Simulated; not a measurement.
# CaVO3, PBE with spin-orbit coupling: a self-consistent calculation at fixed positions

Program: an electronic-structure code (development build), plane waves with its own PAW datasets. The cell is a known structure type with other elements put in, at an estimated volume. It was generated, and needn't be a real material.

## Input

Lengths are in Å, energies in eV and positions fractional. Keys for the starting density, mixing and convergence are left out.

```yaml
crystal:
  lattice:
    - [3.70902614, 0.0, 0.0]
    - [0.0, 3.70902614, 0.0]
    - [0.0, 0.0, 3.70902614]
  atoms:
    - { symbol: Ca, position: [0.5, 0.5, 0.5] }
    - { symbol: V, position: [0.0, 0.0, 0.0], spin: 2, spin_axis: [-0.00695, -0.61479, 0.78866] }
    - { symbol: O, position: [0.5, 0.0, 0.0] }
    - { symbol: O, position: [0.0, 0.5, 0.0] }
    - { symbol: O, position: [0.0, 0.0, 0.5] }
kpoints:
  mp_grid: { grid: [5, 5, 5], shift: [0.0, 0.0, 0.0] }
magnetization:
  noncollinear: true
  spin_orbit: true
scf:
  occupations: { method: fermi_dirac }
hamiltonian:
  pseudopotentials: { kind: paw_fr }
  xc: pbe
basis:
  ecutwfc: 420
```

## Result

- Free energy: -6437.6503 eV per cell, -1287.5301 eV per atom (its zero depends on the PAW datasets)
- Energy extrapolated to zero smearing: -6437.6242 eV per cell
- Valence electrons: 41
- k-points at the start of the run: 63
- Spin: spinor wavefunctions
- Total spin moment of the cell: about (0.0, -0.4, 0.5) μB

Electrons near each atom are the smooth valence density's integral over a sphere (radii in Å: Ca 1.40, V 1.40, O 0.95). The spheres may overlap, only waves up to 11 Å⁻¹ are summed, and the values aren't ionic charges. The spin moments are the program's own, under a smooth weight round each atom that overlaps its neighbours', so an atom can show some of a neighbour's spin and they needn't add up to the total.

| Atom | Electrons | Spin moment (x, y, z), μB |
|---|---|---|
| Ca 1 | 8.47 | 0.00, 0.00, 0.01 |
| V 2 | 14.31 | 0.00, -0.34, 0.43 |
| O 3 | 5.81 | 0.00, -0.06, 0.08 |
| O 4 | 5.81 | 0.00, -0.06, 0.08 |
| O 5 | 5.81 | 0.00, -0.06, 0.08 |

Long-wave Fourier components of the smooth valence density, as the integral over the cell of the density times exp(-iG·r), in electrons:

| h k l | d, Å | Re | Im |
|---|---|---|---|
| 0 0 1 | 3.709 | 7.83 | 0.00 |
| 0 1 0 | 3.709 | 7.83 | 0.00 |
| 1 0 0 | 3.709 | 7.83 | 0.00 |
| 0 1 1 | 2.623 | 8.28 | 0.00 |
| 0 1 -1 | 2.623 | 8.28 | 0.00 |
| 1 0 1 | 2.623 | 8.28 | 0.00 |
| 1 0 -1 | 2.623 | 8.28 | 0.00 |
| 1 1 0 | 2.623 | 8.28 | 0.00 |
| 1 -1 0 | 2.623 | 8.28 | 0.00 |
| 1 1 1 | 2.141 | -7.83 | 0.00 |
| 1 1 -1 | 2.141 | -7.83 | 0.00 |
| 1 -1 1 | 2.141 | -7.83 | 0.00 |
| 1 -1 -1 | 2.141 | -7.83 | 0.00 |
| 0 0 2 | 1.855 | 16.5 | 0.00 |

This state isn't known to be the ground state.
